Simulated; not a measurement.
# Zn2, r2SCAN: a self-consistent calculation at fixed positions

Program: an electronic-structure code (development build), plane waves with its own PAW datasets. The cell is a known structure type with other elements put in, then strained and with its atoms displaced. It was generated, and needn't be a real material.

## Input

Lengths are in Å, energies in eV and positions fractional. Keys for the starting density, mixing and convergence are left out.

```yaml
crystal:
  lattice:
    - [2.967973, -0.003922, 0.00689]
    - [-0.003922, 2.968327, -0.003924]
    - [0.00689, -0.003924, 2.959176]
  atoms:
    - { symbol: Zn, position: [0.966184, 0.06312, 0.975678] }
    - { symbol: Zn, position: [0.446351, 0.544208, 0.413344] }
kpoints:
  mp_grid: { grid: [6, 6, 6], shift: [0.0, 0.5, 0.0] }
magnetization:
  spin_polarized: false
scf:
  occupations: { method: fermi_dirac }
  lower_state_search: "off"
hamiltonian:
  pseudopotentials: { kind: paw }
  xc: r2scan
basis:
  ecutwfc: 500
```

## Result

- Free energy: -6650.9867 eV per cell, -3325.4933 eV per atom (its zero depends on the PAW datasets)
- Energy extrapolated to zero smearing: -6650.9786 eV per cell
- Valence electrons: 24
- k-points at the start of the run: 108
- Spin: not polarised

Electrons near each atom are the smooth valence density's integral over a sphere (radii in Å: Zn 1.40). The spheres may overlap, only waves up to 11 Å⁻¹ are summed, and the values aren't ionic charges.

| Atom | Electrons |
|---|---|
| Zn 1 | 11.64 |
| Zn 2 | 11.64 |

Long-wave Fourier components of the smooth valence density, as its integral over the cell times exp(-iG·r), in electrons:

| h k l | d, Å | Re | Im |
|---|---|---|---|
| 0 1 0 | 2.968 | -0.33 | -0.95 |
| 1 0 0 | 2.968 | 0.29 | -1.02 |
| 0 0 1 | 2.959 | 1.12 | -3.09 |
| 1 -1 0 | 2.102 | 10.8 | 7.59 |
| 1 0 1 | 2.100 | 10.4 | 7.46 |
| 0 1 -1 | 2.098 | 10.1 | -8.29 |
| 1 1 0 | 2.096 | 13.1 | -0.82 |
| 0 1 1 | 2.093 | 12.7 | 0.15 |
| 1 0 -1 | 2.091 | 13.0 | -0.96 |
| 1 -1 1 | 1.718 | 1.80 | -1.26 |
| 1 1 1 | 1.712 | 0.98 | -3.33 |
| 1 1 -1 | 1.709 | 0.33 | 0.75 |
| 1 -1 -1 | 1.709 | -0.55 | 2.06 |
| 0 2 0 | 1.484 | 7.44 | -5.95 |

This state isn't known to be the ground state.
